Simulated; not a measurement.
# BeSe, PBE with spin-orbit coupling: a self-consistent calculation at fixed positions

Program: an electronic-structure code (development build), plane waves with its own PAW datasets. The cell matches entry 9008837 of the Crystallography Open Database, at 0.963 times its volume per atom.

## Input

Lengths are in Å, energies in eV and positions fractional. Keys for the starting density, mixing and convergence are left out.

```yaml
crystal:
  lattice:
    - [0.0, 2.50371849, 2.50371849]
    - [2.50371849, 0.0, 2.50371849]
    - [2.50371849, 2.50371849, 0.0]
  atoms:
    - { symbol: Be, position: [0.0, 0.0, 0.0] }
    - { symbol: Se, position: [0.25, 0.25, 0.25] }
kpoints:
  mp_grid: { grid: [6, 6, 6], shift: [0.0, 0.0, 0.0] }
magnetization:
  noncollinear: true
  spin_orbit: true
scf:
  occupations: { method: fermi_dirac, width: 0.1302 }
hamiltonian:
  pseudopotentials: { kind: paw_fr }
  xc: pbe
basis:
  ecutwfc: 420
```

## Result

- Free energy: -5563.5075 eV per cell, -2781.7537 eV per atom (its zero depends on the PAW datasets)
- Energy extrapolated to zero smearing: -5563.5075 eV per cell
- Valence electrons: 18
- k-points at the start of the run: 16
- Spin: spinor wavefunctions, with every site's spin moment under 0.01 μB

Electrons near each atom are the smooth valence density's integral over a sphere (radii in Å: Be 1.31, Se 1.40). The spheres may overlap, only waves up to 11 Å⁻¹ are summed, and the values aren't ionic charges.

| Atom | Electrons |
|---|---|
| Be 1 | 2.40 |
| Se 2 | 15.41 |

Long-wave Fourier components of the smooth valence density, as its integral over the cell times exp(-iG·r), in electrons:

| h k l | d, Å | Re | Im |
|---|---|---|---|
| 0 0 1 | 2.891 | 0.53 | -10.7 |
| 0 1 0 | 2.891 | 0.53 | -10.7 |
| 1 0 0 | 2.891 | 0.53 | -10.7 |
| 1 1 1 | 2.891 | 0.53 | 10.7 |
| 0 1 1 | 2.504 | -9.26 | 0.00 |
| 1 0 1 | 2.504 | -9.26 | 0.00 |
| 1 1 0 | 2.504 | -9.26 | 0.00 |
| 0 1 -1 | 1.770 | 6.80 | 0.00 |
| 1 0 -1 | 1.770 | 6.80 | 0.00 |
| 1 1 2 | 1.770 | 6.80 | 0.00 |
| 1 -1 0 | 1.770 | 6.80 | 0.00 |
| 1 2 1 | 1.770 | 6.80 | 0.00 |
| 2 1 1 | 1.770 | 6.80 | 0.00 |
| 0 1 2 | 1.510 | -0.11 | 5.60 |

This state isn't known to be the ground state.
